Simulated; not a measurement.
# Li2S2H2, PBE: a self-consistent calculation at fixed positions

Program: an electronic-structure code (development build), plane waves with its own PAW datasets. The cell matches entry 1532758 of the Crystallography Open Database, at 1.038 times its volume per atom.

## Input

Lengths are in Å, energies in eV and positions fractional. Keys for the starting density, mixing and convergence are left out.

```yaml
crystal:
  lattice:
    - [-6.234663, 0.0, 0.0]
    - [0.0, -2.844695, 2.79223]
    - [0.0, 2.844695, 2.79223]
  atoms:
    - { symbol: Li, position: [0.5, 0.50166, 0.50166] }
    - { symbol: Li, position: [0.0, 0.50166, 0.50166] }
    - { symbol: S, position: [0.25, 0.47534, 0.99876] }
    - { symbol: S, position: [0.75, 0.99876, 0.47534] }
    - { symbol: H, position: [0.75, 0.98349, 0.13309] }
    - { symbol: H, position: [0.25, 0.13309, 0.98349] }
kpoints:
  mp_grid: { grid: [3, 5, 5], shift: [0.5, 0.0, 0.0] }
magnetization:
  spin_polarized: false
scf:
  occupations: { method: fermi_dirac, width: 0.0287 }
  lower_state_search: "off"
hamiltonian:
  pseudopotentials: { kind: paw }
  xc: pbe
basis:
  ecutwfc: 420
```

## Result

- Free energy: -2249.8975 eV per cell, -374.9829 eV per atom (its zero depends on the PAW datasets)
- Energy extrapolated to zero smearing: -2249.8975 eV per cell
- Valence electrons: 20
- k-points at the start of the run: 18
- Spin: not polarised

Electrons near each atom are the smooth valence density's integral over a sphere (radii in Å: Li 1.40, S 1.32, H 0.66). The spheres may overlap, only waves up to 11 Å⁻¹ are summed, and the values aren't ionic charges.

| Atom | Electrons |
|---|---|
| Li 1 | 2.69 |
| Li 2 | 2.69 |
| S 3 | 5.51 |
| S 4 | 5.51 |
| H 5 | 0.73 |
| H 6 | 0.73 |

Long-wave Fourier components of the smooth valence density, as its integral over the cell times exp(-iG·r), in electrons:

| h k l | d, Å | Re | Im |
|---|---|---|---|
| 0 0 1 | 3.985 | -3.11 | -1.03 |
| 0 1 0 | 3.985 | -3.11 | -1.03 |
| 1 0 1 | 3.358 | 1.12 | -6.56 |
| 1 0 -1 | 3.358 | -1.12 | -6.56 |
| 1 1 0 | 3.358 | -1.12 | 6.56 |
| 1 -1 0 | 3.358 | 1.12 | 6.56 |
| 2 0 0 | 3.117 | -2.97 | 0.00 |
| 0 1 -1 | 2.845 | -0.58 | 0.00 |
| 0 1 1 | 2.792 | -0.28 | -1.70 |
| 1 1 -1 | 2.588 | -1.52 | 0.00 |
| 1 -1 1 | 2.588 | 1.52 | 0.00 |
| 2 0 1 | 2.455 | -4.03 | 0.66 |
| 2 0 -1 | 2.455 | -4.03 | -0.66 |
| 2 1 0 | 2.455 | -4.03 | 0.66 |

This state isn't known to be the ground state.
